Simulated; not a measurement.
# Ni4B12V4, r2SCAN: a self-consistent calculation at fixed positions

Program: an electronic-structure code (development build), plane waves with its own PAW datasets. The cell is a known structure type with other elements put in, then strained and with its atoms displaced. It was generated, and needn't be a real material.

## Input

Lengths are in Å, energies in eV and positions fractional. Keys for the starting density, mixing and convergence are left out.

```yaml
crystal:
  lattice:
    - [3.015107, -0.005286, -0.006129]
    - [1.528821, -8.644452, -2.956102]
    - [0.012017, -0.00929, -5.878718]
  atoms:
    - { symbol: Ni, position: [0.256411, 0.60364, 0.090734], spin: 2.0 }
    - { symbol: Ni, position: [0.225406, 0.610644, 0.558362], spin: 2.0 }
    - { symbol: Ni, position: [0.799077, 0.423107, 0.414326], spin: 2.0 }
    - { symbol: Ni, position: [0.771038, 0.410806, 0.917195], spin: 2.0 }
    - { symbol: B, position: [0.62885, 0.707513, 0.031818] }
    - { symbol: B, position: [0.685565, 0.68216, 0.537592] }
    - { symbol: B, position: [0.262684, 0.308623, 0.481124] }
    - { symbol: B, position: [0.368889, 0.306936, 0.973162] }
    - { symbol: V, position: [0.958202, 0.133332, 0.309806], spin: 2.0 }
    - { symbol: V, position: [0.88389, 0.15859, 0.831585], spin: 2.0 }
    - { symbol: V, position: [0.105909, 0.859188, 0.189448], spin: 2.0 }
    - { symbol: V, position: [0.059787, 0.857575, 0.686657], spin: 2.0 }
    - { symbol: B, position: [0.357085, 0.34074, 0.181448] }
    - { symbol: B, position: [0.321639, 0.342898, 0.715202] }
    - { symbol: B, position: [0.682287, 0.640848, 0.328194] }
    - { symbol: B, position: [0.645405, 0.6437, 0.799622] }
    - { symbol: B, position: [0.535895, 0.94133, 0.404971] }
    - { symbol: B, position: [0.555286, 0.944101, 0.902643] }
    - { symbol: B, position: [0.41677, 0.048647, 0.099293] }
    - { symbol: B, position: [0.458507, 0.032471, 0.619028] }
kpoints:
  mp_grid: { grid: [6, 2, 3], shift: [0.5, 0.0, 0.5] }
magnetization:
  spin_polarized: true
scf:
  occupations: { method: fermi_dirac }
hamiltonian:
  pseudopotentials: { kind: paw }
  xc: r2scan
basis:
  ecutwfc: 500
```

## Result

- Free energy: -36923.3541 eV per cell, -1846.1677 eV per atom (its zero depends on the PAW datasets)
- Energy extrapolated to zero smearing: -36923.2286 eV per cell
- Valence electrons: 160
- k-points at the start of the run: 18
- Spin: collinear, with every site's spin moment under 0.01 μB

Electrons near each atom are the smooth valence density's integral over a sphere (radii in Å: Ni 1.38, B 1.15, V 1.40). The spheres may overlap, only waves up to 11 Å⁻¹ are summed, and the values aren't ionic charges.

| Atom | Electrons |
|---|---|
| Ni 1 | 19.10 |
| Ni 2 | 19.59 |
| Ni 3 | 19.00 |
| Ni 4 | 19.20 |
| B 5 | 4.44 |
| B 6 | 5.19 |
| B 7 | 4.31 |
| B 8 | 4.86 |
| V 9 | 12.79 |
| V 10 | 12.84 |
| V 11 | 12.95 |
| V 12 | 12.95 |
| B 13 | 3.78 |
| B 14 | 3.95 |
| B 15 | 4.20 |
| B 16 | 3.80 |
| B 17 | 3.47 |
| B 18 | 3.54 |
| B 19 | 3.56 |
| B 20 | 3.49 |

Long-wave Fourier components of the smooth valence density, as its integral over the cell times exp(-iG·r), in electrons:

| h k l | d, Å | Re | Im |
|---|---|---|---|
| 0 1 0 | 8.637 | -26.7 | 4.23 |
| 0 1 1 | 5.571 | 4.31 | -3.88 |
| 0 0 1 | 5.560 | 0.12 | -3.19 |
| 0 2 0 | 4.319 | 10.8 | -2.37 |
| 0 2 1 | 4.120 | -7.23 | -2.41 |
| 0 1 -1 | 4.107 | -0.58 | -5.87 |
| 0 3 1 | 2.983 | -2.15 | 0.63 |
| 0 2 -1 | 2.974 | 1.27 | 6.58 |
| 1 1 0 | 2.972 | 42.7 | -5.58 |
| 1 0 0 | 2.968 | 25.0 | -1.48 |
| 0 1 2 | 2.939 | 5.98 | -1.27 |
| 0 3 0 | 2.879 | -4.07 | 0.16 |
| 0 2 2 | 2.785 | -5.45 | 0.97 |
| 0 0 2 | 2.780 | 9.66 | 3.04 |

This state isn't known to be the ground state.
